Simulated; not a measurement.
# Pd3Cd3Yb3, a composed functional: a self-consistent calculation at fixed positions

Program: an electronic-structure code (development build), plane waves with its own PAW datasets. The cell is a known structure type with other elements put in, at an estimated volume. It was generated, and needn't be a real material.

## Input

Lengths are in Å, energies in eV and positions fractional. Keys for the starting density, mixing and convergence are left out.

```yaml
crystal:
  lattice:
    - [7.4572, 0.0, 0.0]
    - [-3.7286, 6.458128, 0.0]
    - [0.0, 0.0, 3.921308]
  atoms:
    - { symbol: Pd, position: [0.3333, 0.6667, 0.0] }
    - { symbol: Pd, position: [0.6667, 0.3333, 0.0] }
    - { symbol: Cd, position: [0.25, 0.0, 0.0] }
    - { symbol: Cd, position: [0.75, 0.75, 0.0] }
    - { symbol: Cd, position: [0.0, 0.25, 0.0] }
    - { symbol: Pd, position: [0.0, 0.0, 0.5] }
    - { symbol: Yb, position: [0.59, 0.0, 0.5] }
    - { symbol: Yb, position: [0.41, 0.41, 0.5] }
    - { symbol: Yb, position: [0.0, 0.59, 0.5] }
kpoints:
  mp_grid: { grid: [3, 3, 5], shift: [0.0, 0.0, 0.5] }
magnetization:
  spin_polarized: false
scf:
  occupations: { method: cold, width: 0.0773 }
  lower_state_search: standard
hamiltonian:
  pseudopotentials: { kind: paw }
  xc: { exchange: r2scan, correlation: pbe }
basis:
  ecutwfc: 500
```

## Result

- Free energy: -87175.8154 eV per cell, -9686.2017 eV per atom (its zero depends on the PAW datasets)
- Energy extrapolated to zero smearing: -87175.8160 eV per cell
- Valence electrons: 186
- k-points at the start of the run: 12
- Spin: not polarised

Electrons near each atom are the smooth valence density's integral over a sphere (radii in Å: Pd 1.40, Cd 1.40, Yb 1.40). The spheres may overlap, only waves up to 11 Å⁻¹ are summed, and the values aren't ionic charges.

| Atom | Electrons |
|---|---|
| Pd 1 | 17.40 |
| Pd 2 | 17.40 |
| Cd 3 | 18.90 |
| Cd 4 | 18.90 |
| Cd 5 | 18.90 |
| Pd 6 | 17.49 |
| Yb 7 | 22.05 |
| Yb 8 | 22.05 |
| Yb 9 | 22.05 |

Long-wave Fourier components of the smooth valence density, as the integral over the cell of the density times exp(-iG·r), in electrons:

| h k l | d, Å | Re | Im |
|---|---|---|---|
| 0 1 0 | 6.458 | 3.21 | 0.00 |
| 1 0 0 | 6.458 | 3.21 | 0.00 |
| 1 -1 0 | 6.458 | 3.20 | 0.00 |
| 0 0 1 | 3.921 | 4.54 | 0.00 |
| 1 1 0 | 3.729 | 2.12 | 5.74 |
| 1 -2 0 | 3.729 | 2.12 | 5.74 |
| 2 -1 0 | 3.729 | 2.12 | -5.74 |
| 0 1 1 | 3.352 | 1.03 | 0.00 |
| 0 1 -1 | 3.352 | 1.03 | 0.00 |
| 1 0 1 | 3.352 | 1.03 | 0.00 |
| 1 0 -1 | 3.352 | 1.03 | 0.00 |
| 1 -1 1 | 3.352 | 1.02 | 0.00 |
| 1 -1 -1 | 3.352 | 1.02 | 0.00 |
| 0 2 0 | 3.229 | 17.6 | 0.00 |

This state isn't known to be the ground state.
